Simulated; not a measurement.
# F6CaPbH8N4Na4, r2SCAN: a self-consistent calculation at fixed positions

Program: an electronic-structure code (development build), plane waves with its own PAW datasets. The cell is a stack of two films. It was generated, and needn't be a real material.

## Input

Lengths are in Å, energies in eV and positions fractional. Keys for the starting density, mixing and convergence are left out.

```yaml
crystal:
  lattice:
    - [6.284782, -0.049944, -0.023907]
    - [2.680968, 5.340443, 0.035577]
    - [-0.039866, 0.090277, 10.409447]
  atoms:
    - { symbol: F, position: [0.82614, 0.19531, 0.270634] }
    - { symbol: F, position: [0.158239, 0.028288, 0.059927] }
    - { symbol: F, position: [0.162883, 0.527034, 0.049766] }
    - { symbol: F, position: [0.83489, 0.683731, 0.269999] }
    - { symbol: F, position: [0.661424, 0.523541, 0.055213] }
    - { symbol: F, position: [0.334277, 0.189866, 0.264738] }
    - { symbol: Ca, position: [0.999684, 0.358718, 0.161721] }
    - { symbol: Pb, position: [0.671195, 0.023279, 0.377789] }
    - { symbol: H, position: [0.624399, 0.474765, 0.846308] }
    - { symbol: H, position: [0.756114, 0.496843, 0.753532] }
    - { symbol: H, position: [0.982431, 0.636479, 0.989321] }
    - { symbol: H, position: [0.265417, 0.153233, 0.47231] }
    - { symbol: H, position: [0.080166, 0.727393, 0.547419] }
    - { symbol: H, position: [0.939988, 0.715539, 0.655491] }
    - { symbol: H, position: [0.199912, 0.243273, 0.938109] }
    - { symbol: H, position: [0.417905, 0.055378, 0.929559] }
    - { symbol: "N", position: [0.648449, 0.422587, 0.755109] }
    - { symbol: "N", position: [0.415541, 0.111122, 0.504315] }
    - { symbol: "N", position: [0.040213, 0.781316, 0.637745] }
    - { symbol: "N", position: [0.27014, 0.095528, 0.888058] }
    - { symbol: Na, position: [0.758638, 0.15941, 0.554438] }
    - { symbol: Na, position: [0.310138, 0.364717, 0.708769] }
    - { symbol: Na, position: [0.928995, 0.040524, 0.840464] }
    - { symbol: Na, position: [0.377827, 0.831912, 0.69061] }
kpoints:
  mp_grid: { grid: [3, 4, 2], shift: [0.5, 0.5, 0.5] }
magnetization:
  spin_polarized: false
scf:
  occupations: { method: gaussian, width: 0.0542 }
  lower_state_search: "off"
hamiltonian:
  pseudopotentials: { kind: paw }
  xc: r2scan
basis:
  ecutwfc: 500
```

## Result

- Free energy: -26223.5034 eV per cell, -1092.6460 eV per atom (its zero depends on the PAW datasets)
- Energy extrapolated to zero smearing: -26223.5004 eV per cell
- Valence electrons: 130
- k-points at the start of the run: 12
- Spin: not polarised

Electrons near each atom are the smooth valence density's integral over a sphere (radii in Å: F 0.96, Ca 1.40, Pb 1.40, H 0.66, N 1.02, Na 1.40). The spheres may overlap, only waves up to 11 Å⁻¹ are summed, and the values aren't ionic charges.

| Atom | Electrons |
|---|---|
| F 1 | 6.77 |
| F 2 | 6.67 |
| F 3 | 6.68 |
| F 4 | 6.74 |
| F 5 | 6.67 |
| F 6 | 6.74 |
| Ca 7 | 9.03 |
| Pb 8 | 12.34 |
| H 9 | 1.01 |
| H 10 | 1.10 |
| H 11 | 0.56 |
| H 12 | 1.16 |
| H 13 | 1.01 |
| H 14 | 1.24 |
| H 15 | 1.11 |
| H 16 | 1.11 |
| N 17 | 5.37 |
| N 18 | 5.17 |
| N 19 | 5.43 |
| N 20 | 5.28 |
| Na 21 | 8.75 |
| Na 22 | 8.38 |
| Na 23 | 8.32 |
| Na 24 | 8.39 |

Long-wave Fourier components of the smooth valence density, as its integral over the cell times exp(-iG·r), in electrons:

| h k l | d, Å | Re | Im |
|---|---|---|---|
| 0 0 1 | 10.408 | 0.54 | -2.81 |
| 1 0 0 | 5.639 | 6.18 | 3.51 |
| 0 1 0 | 5.361 | 14.9 | -23.7 |
| 0 0 2 | 5.204 | -15.4 | -10.6 |
| 1 1 0 | 5.197 | -2.70 | 2.79 |
| 1 0 -1 | 4.988 | -0.04 | -5.49 |
| 1 0 1 | 4.928 | 32.0 | -23.0 |
| 0 1 1 | 4.800 | -26.8 | 1.43 |
| 0 1 -1 | 4.733 | -9.48 | -0.42 |
| 1 1 1 | 4.656 | 1.03 | -2.45 |
| 1 1 -1 | 4.643 | 2.11 | -46.7 |
| 1 0 -2 | 3.852 | 13.8 | 3.76 |
| 1 0 2 | 3.797 | -15.6 | -9.86 |
| 0 1 2 | 3.767 | 11.4 | 25.0 |

This state isn't known to be the ground state.
